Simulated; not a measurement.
# Cr2O2Br2, PBE with spin-orbit coupling: a self-consistent calculation at fixed positions

Program: an electronic-structure code (development build), plane waves with its own PAW datasets. The cell is strained, with displaced atoms. It was generated, and needn't be a real material.

## Input

Lengths are in Å, energies in eV and positions fractional. Keys for the starting density, mixing and convergence are left out.

```yaml
crystal:
  lattice:
    - [3.88892, -0.000187, -0.098532]
    - [-0.000157, 3.217667, 0.01695]
    - [-0.213234, 0.043844, 8.602074]
  atoms:
    - { symbol: Cr, position: [0.23518, 0.25488, 0.098989], spin: 3, spin_axis: [0.50371, -0.83723, -0.2129] }
    - { symbol: Cr, position: [0.747565, 0.75859, 0.901641], spin: 3, spin_axis: [-0.16504, 0.87096, 0.46281] }
    - { symbol: O, position: [0.2549, 0.745233, 0.967074] }
    - { symbol: O, position: [0.748662, 0.248377, 0.033406] }
    - { symbol: Br, position: [0.244305, 0.753354, 0.31873] }
    - { symbol: Br, position: [0.756456, 0.252828, 0.682731] }
kpoints:
  mp_grid: { grid: [5, 6, 2], shift: [0.0, 0.0, 0.0] }
magnetization:
  noncollinear: true
  spin_orbit: true
scf:
  occupations: { method: fermi_dirac }
hamiltonian:
  pseudopotentials: { kind: paw_fr }
  xc: pbe
basis:
  ecutwfc: 420
```

## Result

- Free energy: -13460.8533 eV per cell, -2243.4756 eV per atom (its zero depends on the PAW datasets)
- Energy extrapolated to zero smearing: -13460.8518 eV per cell
- Valence electrons: 54
- k-points at the start of the run: 60
- Spin: spinor wavefunctions
- Total spin moment of the cell: about (0.1, 0.0, 0.3) μB

Electrons near each atom are the smooth valence density's integral over a sphere (radii in Å: Cr 1.40, O 0.95, Br 1.40). The spheres may overlap, only waves up to 11 Å⁻¹ are summed, and the values aren't ionic charges. The spin moments are the program's own, under a smooth weight round each atom that overlaps its neighbours', so an atom can show some of a neighbour's spin and they needn't add up to the total.

| Atom | Electrons | Spin moment (x, y, z), μB |
|---|---|---|
| Cr 1 | 13.83 | 0.44, -2.48, -0.08 |
| Cr 2 | 13.81 | -0.35, 2.47, 0.37 |
| O 3 | 5.75 | 0.01, -0.04, 0.02 |
| O 4 | 5.76 | 0.00, 0.03, 0.03 |
| Br 5 | 6.14 | 0.01, -0.03, 0.00 |
| Br 6 | 6.15 | 0.00, 0.03, 0.01 |

Long-wave Fourier components of the smooth valence density, as its integral over the cell times exp(-iG·r), in electrons:

| h k l | d, Å | Re | Im |
|---|---|---|---|
| 0 0 1 | 8.594 | 27.5 | -0.04 |
| 0 0 2 | 4.297 | 10.7 | 0.00 |
| 1 0 0 | 3.885 | 0.96 | 0.05 |
| 1 0 -1 | 3.609 | 17.1 | 0.75 |
| 1 0 1 | 3.475 | -15.9 | -0.56 |
| 0 1 0 | 3.217 | 0.15 | -0.01 |
| 0 1 1 | 3.024 | -7.29 | 0.31 |
| 0 1 -1 | 3.003 | 7.48 | -0.33 |
| 1 0 -2 | 2.957 | 9.68 | 1.03 |
| 0 0 3 | 2.865 | 6.90 | -0.07 |
| 1 0 2 | 2.813 | -9.78 | -0.92 |
| 0 1 2 | 2.588 | -22.2 | 0.76 |
| 0 1 -2 | 2.563 | 22.0 | -0.56 |
| 1 1 0 | 2.478 | -4.86 | -0.20 |

This state isn't known to be the ground state.
